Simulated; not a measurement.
# HoOs2Si2, r2SCAN: a self-consistent calculation at fixed positions

Program: an electronic-structure code (development build), plane waves with its own PAW datasets. The cell is a known structure type with other elements put in, at an estimated volume. It was generated, and needn't be a real material.

## Input

Lengths are in Å, energies in eV and positions fractional. Keys for the starting density, mixing and convergence are left out.

```yaml
crystal:
  lattice:
    - [0.0, 4.088993, 0.0]
    - [4.088993, 0.0, 0.0]
    - [2.044496, 2.044496, -4.791025]
  atoms:
    - { symbol: Ho, position: [0.0, 0.0, 0.0] }
    - { symbol: Os, position: [0.75, 0.25, 0.5] }
    - { symbol: Os, position: [0.25, 0.75, 0.5] }
    - { symbol: Si, position: [0.375, 0.375, 0.25] }
    - { symbol: Si, position: [0.625, 0.625, 0.75] }
kpoints:
  mp_grid: { grid: [5, 5, 4], shift: [0.0, 0.0, 0.5] }
magnetization:
  spin_polarized: false
scf:
  occupations: { method: fermi_dirac, width: 0.0143 }
hamiltonian:
  pseudopotentials: { kind: paw }
  xc: r2scan
basis:
  ecutwfc: 500
```

## Result

- Free energy: -35404.6595 eV per cell, -7080.9319 eV per atom (its zero depends on the PAW datasets)
- Energy extrapolated to zero smearing: -35404.6495 eV per cell
- Valence electrons: 61
- k-points at the start of the run: 50 (the crystal's symmetry wasn't imposed)
- Spin: not polarised

Electrons near each atom are the smooth valence density's integral over a sphere (radii in Å: Ho 1.40, Os 1.40, Si 1.40). The spheres may overlap, only waves up to 11 Å⁻¹ are summed, and the values aren't ionic charges.

| Atom | Electrons |
|---|---|
| Ho 1 | 18.93 |
| Os 2 | 15.27 |
| Os 3 | 15.27 |
| Si 4 | 4.28 |
| Si 5 | 4.28 |

Long-wave Fourier components of the smooth valence density, as its integral over the cell times exp(-iG·r), in electrons:

| h k l | d, Å | Re | Im |
|---|---|---|---|
| 0 0 1 | 4.791 | -8.32 | 0.00 |
| 0 1 0 | 3.761 | 12.9 | 0.00 |
| 1 0 0 | 3.761 | 12.9 | 0.00 |
| 0 1 1 | 3.761 | 12.9 | 0.00 |
| 1 0 1 | 3.761 | 12.9 | 0.00 |
| 1 -1 0 | 2.891 | -2.41 | 0.00 |
| 1 1 1 | 2.891 | -2.41 | 0.00 |
| 0 1 -1 | 2.517 | 12.7 | 0.00 |
| 1 0 -1 | 2.517 | 12.7 | 0.00 |
| 0 1 2 | 2.517 | 12.7 | 0.00 |
| 1 0 2 | 2.517 | 12.7 | 0.00 |
| 1 1 0 | 2.475 | 26.1 | 0.00 |
| 1 -1 1 | 2.475 | 26.1 | 0.00 |
| 1 -1 -1 | 2.475 | 26.1 | 0.00 |

This state isn't known to be the ground state.
